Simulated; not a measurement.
# F6AgSn, PBE with spin-orbit coupling: a self-consistent calculation at fixed positions

Program: an electronic-structure code (development build), plane waves with its own PAW datasets. The cell is strained, with displaced atoms. It was generated, and needn't be a real material.

## Input

Lengths are in Å, energies in eV and positions fractional. Keys for the starting density, mixing and convergence are left out.

```yaml
crystal:
  lattice:
    - [5.222176, -0.026199, -0.011847]
    - [-2.561062, 4.638853, 0.039047]
    - [0.07168, -2.723666, 4.937512]
  atoms:
    - { symbol: F, position: [0.286408, 0.906824, 0.760344] }
    - { symbol: F, position: [0.774088, 0.19296, 0.333391] }
    - { symbol: F, position: [0.557444, 0.454257, 0.697812] }
    - { symbol: F, position: [0.396433, 0.54542, 0.245755] }
    - { symbol: F, position: [0.824564, 0.121161, 0.73176] }
    - { symbol: F, position: [0.138462, 0.875822, 0.292673] }
    - { symbol: Ag, position: [0.997989, 0.000378, 0.988299] }
    - { symbol: Sn, position: [0.487371, 0.015704, 0.508262] }
kpoints:
  mp_grid: { grid: [4, 5, 4], shift: [0.0, 0.5, 0.0] }
magnetization:
  noncollinear: true
  spin_orbit: true
scf:
  occupations: { method: fermi_dirac }
hamiltonian:
  pseudopotentials: { kind: paw_fr }
  xc: pbe
basis:
  ecutwfc: 420
```

## Result

- Free energy: -18466.8696 eV per cell, -2308.3587 eV per atom (its zero depends on the PAW datasets)
- Energy extrapolated to zero smearing: -18466.7738 eV per cell
- Valence electrons: 75
- k-points at the start of the run: 42
- Spin: spinor wavefunctions, with every site's spin moment under 0.01 μB

Electrons near each atom are the smooth valence density's integral over a sphere (radii in Å: F 0.96, Ag 1.40, Sn 1.40). The spheres may overlap, only waves up to 11 Å⁻¹ are summed, and the values aren't ionic charges.

| Atom | Electrons |
|---|---|
| F 1 | 6.78 |
| F 2 | 6.75 |
| F 3 | 6.72 |
| F 4 | 6.66 |
| F 5 | 6.77 |
| F 6 | 6.78 |
| Ag 7 | 17.72 |
| Sn 8 | 13.62 |

Long-wave Fourier components of the smooth valence density, as its integral over the cell times exp(-iG·r), in electrons:

| h k l | d, Å | Re | Im |
|---|---|---|---|
| 0 0 1 | 4.957 | -2.10 | 2.39 |
| 1 0 0 | 4.421 | 0.56 | -1.29 |
| 1 -1 0 | 4.367 | 1.63 | -1.77 |
| 0 1 -1 | 4.308 | 0.84 | -1.39 |
| 0 1 0 | 4.067 | 28.6 | -3.32 |
| 1 -1 1 | 3.832 | 28.3 | 2.87 |
| 1 0 -1 | 3.791 | 27.8 | 0.55 |
| 1 0 1 | 2.961 | 16.1 | -5.29 |
| 1 -1 -1 | 2.909 | 17.9 | 1.61 |
| 0 1 -2 | 2.788 | 15.8 | -8.67 |
| 1 1 -1 | 2.654 | 7.21 | 1.42 |
| 1 -2 1 | 2.644 | 6.21 | -0.07 |
| 2 -1 0 | 2.611 | 0.94 | -0.29 |
| 0 1 1 | 2.595 | 6.37 | 7.44 |

A later search on this cell and these settings reached a state 4.8 meV per atom lower, so the state above isn't the ground state.
